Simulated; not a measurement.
# F6KVCs2, PBE: a self-consistent calculation at fixed positions

Program: an electronic-structure code (development build), plane waves with its own PAW datasets. The cell matches entry 1534152 of the Crystallography Open Database, at 1.035 times its volume per atom.

## Input

Lengths are in Å, energies in eV and positions fractional. Keys for the starting density, mixing and convergence are left out.

```yaml
crystal:
  lattice:
    - [0.0, 4.57561, 4.57561]
    - [4.57561, 0.0, 4.57561]
    - [4.57561, 4.57561, 0.0]
  atoms:
    - { symbol: F, position: [0.785, 0.215, 0.215] }
    - { symbol: F, position: [0.215, 0.785, 0.215] }
    - { symbol: F, position: [0.215, 0.785, 0.785] }
    - { symbol: F, position: [0.785, 0.215, 0.785] }
    - { symbol: F, position: [0.215, 0.215, 0.785] }
    - { symbol: F, position: [0.785, 0.785, 0.215] }
    - { symbol: K, position: [0.5, 0.5, 0.5] }
    - { symbol: V, position: [0.0, 0.0, 0.0] }
    - { symbol: Cs, position: [0.25, 0.25, 0.25] }
    - { symbol: Cs, position: [0.75, 0.75, 0.75] }
kpoints:
  mp_grid: { grid: [4, 4, 4], shift: [0.0, 0.0, 0.0] }
magnetization:
  spin_polarized: false
scf:
  occupations: { method: fermi_dirac }
  lower_state_search: "off"
hamiltonian:
  pseudopotentials: { kind: paw }
  xc: pbe
basis:
  ecutwfc: 420
```

## Result

- Free energy: -20653.4788 eV per cell, -2065.3479 eV per atom (its zero depends on the PAW datasets)
- Energy extrapolated to zero smearing: -20653.2895 eV per cell
- Valence electrons: 82
- k-points at the start of the run: 8
- Spin: not polarised

Electrons near each atom are the smooth valence density's integral over a sphere (radii in Å: F 0.96, K 1.40, V 1.40, Cs 1.40). The spheres may overlap, only waves up to 11 Å⁻¹ are summed, and the values aren't ionic charges.

| Atom | Electrons |
|---|---|
| F 1 | 6.70 |
| F 2 | 6.70 |
| F 3 | 6.70 |
| F 4 | 6.70 |
| F 5 | 6.70 |
| F 6 | 6.70 |
| K 7 | 7.88 |
| V 8 | 12.78 |
| Cs 9 | 6.70 |
| Cs 10 | 6.70 |

Long-wave Fourier components of the smooth valence density, as its integral over the cell times exp(-iG·r), in electrons:

| h k l | d, Å | Re | Im |
|---|---|---|---|
| 0 0 1 | 5.284 | 12.3 | 0.00 |
| 0 1 0 | 5.284 | 12.3 | 0.00 |
| 1 0 0 | 5.284 | 12.3 | 0.00 |
| 1 1 1 | 5.284 | 12.3 | 0.00 |
| 0 1 1 | 4.576 | 20.2 | 0.00 |
| 1 0 1 | 4.576 | 20.2 | 0.00 |
| 1 1 0 | 4.576 | 20.2 | 0.00 |
| 0 1 -1 | 3.235 | 11.6 | 0.00 |
| 1 0 -1 | 3.235 | 11.6 | 0.00 |
| 1 1 2 | 3.235 | 11.6 | 0.00 |
| 1 2 1 | 3.235 | 11.6 | 0.00 |
| 1 -1 0 | 3.235 | 11.6 | 0.00 |
| 2 1 1 | 3.235 | 11.6 | 0.00 |
| 0 1 2 | 2.759 | 1.19 | 0.00 |

This state isn't known to be the ground state.
